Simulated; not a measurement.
# PO4, B3LYP: a self-consistent calculation at fixed positions

Program: an electronic-structure code (development build), plane waves with its own PAW datasets. The system is an isolated atom, molecule or cluster in a periodic box.

## Input

Lengths are in Å, energies in eV and positions fractional. Keys for the starting density, mixing and convergence are left out.

```yaml
crystal:
  lattice:
    - [11.695404, 0.0, 0.0]
    - [0.0, 11.828531, 0.0]
    - [0.0, 0.0, 11.618152]
  atoms:
    - { symbol: P, position: [0.528588779, 0.509785862, 0.487095991] }
    - { symbol: O, position: [0.596753771, 0.525016072, 0.594072478] }
    - { symbol: O, position: [0.549791447, 0.6012922, 0.405927522] }
    - { symbol: O, position: [0.403246229, 0.505553389, 0.517838591] }
    - { symbol: O, position: [0.560640998, 0.3987078, 0.435399863] }
kpoints:
  mp_grid: { grid: [1, 1, 1], shift: [0, 0, 0] }
magnetization:
  spin_polarized: true
scf:
  occupations: { method: cold, width: 0.1176 }
hamiltonian:
  pseudopotentials: { kind: paw }
  xc: b3lyp
basis:
  ecutwfc: 420
```

## Result

- Free energy: -3031.0001 eV per cell, -606.2000 eV per atom (its zero depends on the PAW datasets)
- Valence electrons: 29
- k-points at the start of the run: 1
- Spin: collinear
- Total spin moment of the cell: about 3.0 μB

Electrons near each atom are the smooth valence density's integral over a sphere (radii in Å: P 1.39, O 0.95). The spheres may overlap, only waves up to 11 Å⁻¹ are summed, and the values aren't ionic charges. The spin moments are the program's own, from other spheres that don't overlap.

| Atom | Electrons | Spin moment, μB |
|---|---|---|
| P 1 | 10.81 | -0.03 |
| O 2 | 5.68 | 0.58 |
| O 3 | 5.74 | 0.51 |
| O 4 | 5.64 | 0.62 |
| O 5 | 5.67 | 0.60 |

Long-wave Fourier components of the smooth valence density, as its integral over the cell times exp(-iG·r), in electrons:

| h k l | d, Å | Re | Im |
|---|---|---|---|
| 0 1 0 | 11.829 | -25.7 | 1.42 |
| 1 0 0 | 11.695 | -25.2 | 4.83 |
| 0 0 1 | 11.618 | -25.5 | -2.04 |
| 1 1 0 | 8.317 | 21.9 | -5.10 |
| 1 -1 0 | 8.317 | 22.4 | -2.60 |
| 0 1 1 | 8.289 | 22.7 | 0.01 |
| 0 1 -1 | 8.289 | 22.6 | -1.80 |
| 1 0 1 | 8.242 | 22.5 | -1.27 |
| 1 0 -1 | 8.242 | 21.7 | -6.00 |
| 1 1 1 | 6.763 | -19.7 | 2.10 |
| 1 1 -1 | 6.763 | -19.2 | 5.08 |
| 1 -1 1 | 6.763 | -19.5 | 0.91 |
| 1 -1 -1 | 6.763 | -19.7 | 3.15 |
| 0 2 0 | 5.914 | 17.5 | -2.57 |

This state isn't known to be the ground state.
